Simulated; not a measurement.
# S8P2Sn2, r2SCAN: a self-consistent calculation at fixed positions

Program: an electronic-structure code (development build), plane waves with its own PAW datasets. The cell is a known structure type with other elements put in, then strained and with its atoms displaced. It was generated, and needn't be a real material.

## Input

Lengths are in Å, energies in eV and positions fractional. Keys for the starting density, mixing and convergence are left out.

```yaml
crystal:
  lattice:
    - [3.22381, 4.738211, -0.02114]
    - [3.130074, -4.674837, -0.02291]
    - [0.056159, -0.001526, -7.919885]
  atoms:
    - { symbol: S, position: [0.721824, 0.775243, 0.75935] }
    - { symbol: S, position: [0.285257, 0.226858, 0.261535] }
    - { symbol: S, position: [0.771449, 0.730601, 0.239755] }
    - { symbol: S, position: [0.230252, 0.296107, 0.745536] }
    - { symbol: P, position: [0.329394, 0.617656, 0.73573] }
    - { symbol: P, position: [0.642694, 0.372954, 0.248887] }
    - { symbol: Sn, position: [0.999574, 0.999828, 0.004511] }
    - { symbol: Sn, position: [0.007523, 0.001825, 0.491733] }
    - { symbol: S, position: [0.248798, 0.767777, 0.941015] }
    - { symbol: S, position: [0.755232, 0.261401, 0.446036] }
    - { symbol: S, position: [0.746482, 0.237438, 0.06434] }
    - { symbol: S, position: [0.241355, 0.751411, 0.554936] }
kpoints:
  mp_grid: { grid: [4, 4, 3], shift: [0.0, 0.0, 0.0] }
magnetization:
  spin_polarized: false
scf:
  occupations: { method: methfessel_paxton, width: 0.0466 }
  lower_state_search: "off"
hamiltonian:
  pseudopotentials: { kind: paw }
  xc: r2scan
basis:
  ecutwfc: 500
```

## Result

- Free energy: -20836.8994 eV per cell, -1736.4083 eV per atom (its zero depends on the PAW datasets)
- Energy extrapolated to zero smearing: -20836.8994 eV per cell
- Valence electrons: 86
- k-points at the start of the run: 26
- Spin: not polarised

Electrons near each atom are the smooth valence density's integral over a sphere (radii in Å: S 1.32, P 1.39, Sn 1.40). The spheres may overlap, only waves up to 11 Å⁻¹ are summed, and the values aren't ionic charges.

| Atom | Electrons |
|---|---|
| S 1 | 5.53 |
| S 2 | 5.79 |
| S 3 | 5.85 |
| S 4 | 6.05 |
| P 5 | 6.98 |
| P 6 | 6.85 |
| Sn 7 | 12.49 |
| Sn 8 | 12.44 |
| S 9 | 5.72 |
| S 10 | 5.77 |
| S 11 | 5.86 |
| S 12 | 5.98 |

Long-wave Fourier components of the smooth valence density, as its integral over the cell times exp(-iG·r), in electrons:

| h k l | d, Å | Re | Im |
|---|---|---|---|
| 0 0 1 | 7.919 | -0.37 | -1.11 |
| 1 0 0 | 5.315 | 18.3 | -0.75 |
| 0 1 0 | 5.217 | 17.5 | -0.11 |
| 1 -1 0 | 4.706 | 18.8 | -0.62 |
| 1 0 1 | 4.436 | 10.6 | 1.41 |
| 1 0 -1 | 4.390 | -10.9 | 1.77 |
| 0 1 1 | 4.381 | -8.87 | -0.55 |
| 0 1 -1 | 4.333 | 11.1 | 2.31 |
| 1 -1 -1 | 4.046 | 10.3 | 1.39 |
| 1 -1 1 | 4.044 | -9.72 | -0.80 |
| 0 0 2 | 3.960 | 10.6 | 0.01 |
| 1 0 2 | 3.193 | 20.1 | 0.02 |
| 1 1 0 | 3.176 | 20.4 | 0.57 |
| 0 1 2 | 3.172 | 20.4 | 0.86 |

This state isn't known to be the ground state.
